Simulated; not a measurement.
# KF6RhRb2, LDA with spin-orbit coupling: a self-consistent calculation at fixed positions

Program: an electronic-structure code (development build), plane waves with its own PAW datasets. The cell is strained, with displaced atoms. It was generated, and needn't be a real material.

## Input

Lengths are in Å, energies in eV and positions fractional. Keys for the starting density, mixing and convergence are left out.

```yaml
crystal:
  lattice:
    - [-0.115271, 4.484303, 4.577238]
    - [4.432955, 0.073612, 4.388355]
    - [4.487585, 4.35005, 0.018981]
  atoms:
    - { symbol: K, position: [0.501828, 0.493892, 0.502844] }
    - { symbol: F, position: [0.77389, 0.228015, 0.22335] }
    - { symbol: F, position: [0.227685, 0.783662, 0.212494] }
    - { symbol: F, position: [0.226342, 0.770416, 0.780188] }
    - { symbol: F, position: [0.773025, 0.236547, 0.767449] }
    - { symbol: F, position: [0.237003, 0.213362, 0.773426] }
    - { symbol: F, position: [0.775689, 0.770004, 0.222605] }
    - { symbol: Rh, position: [0.014707, 0.997794, 0.993686] }
    - { symbol: Rb, position: [0.240484, 0.245123, 0.248025] }
    - { symbol: Rb, position: [0.749342, 0.754469, 0.744627] }
kpoints:
  mp_grid: { grid: [4, 4, 4], shift: [0.5, 0.5, 0.5] }
magnetization:
  noncollinear: true
  spin_orbit: true
scf:
  occupations: { method: fermi_dirac, width: 0.0336 }
hamiltonian:
  pseudopotentials: { kind: paw_fr }
  xc: lda
basis:
  ecutwfc: 420
```

## Result

- Free energy: -18888.4487 eV per cell, -1888.8449 eV per atom (its zero depends on the PAW datasets)
- Energy extrapolated to zero smearing: -18888.4487 eV per cell
- Valence electrons: 86
- k-points at the start of the run: 32
- Spin: spinor wavefunctions, with every site's spin moment under 0.01 μB

Electrons near each atom are the smooth valence density's integral over a sphere (radii in Å: K 1.40, F 0.96, Rh 1.40, Rb 1.40). The spheres may overlap, only waves up to 11 Å⁻¹ are summed, and the values aren't ionic charges.

| Atom | Electrons |
|---|---|
| K 1 | 7.97 |
| F 2 | 6.64 |
| F 3 | 6.71 |
| F 4 | 6.66 |
| F 5 | 6.66 |
| F 6 | 6.68 |
| F 7 | 6.64 |
| Rh 8 | 16.57 |
| Rb 9 | 7.42 |
| Rb 10 | 7.42 |

Long-wave Fourier components of the smooth valence density, as its integral over the cell times exp(-iG·r), in electrons:

| h k l | d, Å | Re | Im |
|---|---|---|---|
| 1 0 0 | 5.314 | 12.8 | -1.20 |
| 1 1 1 | 5.138 | 12.5 | -0.57 |
| 0 0 1 | 5.102 | 13.4 | 0.81 |
| 0 1 0 | 5.022 | 13.2 | -0.09 |
| 0 1 1 | 4.515 | 21.2 | 1.45 |
| 1 1 0 | 4.467 | 21.1 | -2.20 |
| 1 0 1 | 4.377 | 21.1 | -2.77 |
| 1 0 -1 | 3.237 | 15.2 | -1.62 |
| 2 1 1 | 3.202 | 14.8 | -0.52 |
| 1 -1 0 | 3.162 | 14.6 | -2.78 |
| 1 1 2 | 3.123 | 14.9 | 0.64 |
| 1 2 1 | 3.118 | 14.6 | -1.06 |
| 0 1 -1 | 3.056 | 14.5 | 0.92 |
| 1 -1 -1 | 2.762 | 2.61 | -1.43 |

This state isn't known to be the ground state.
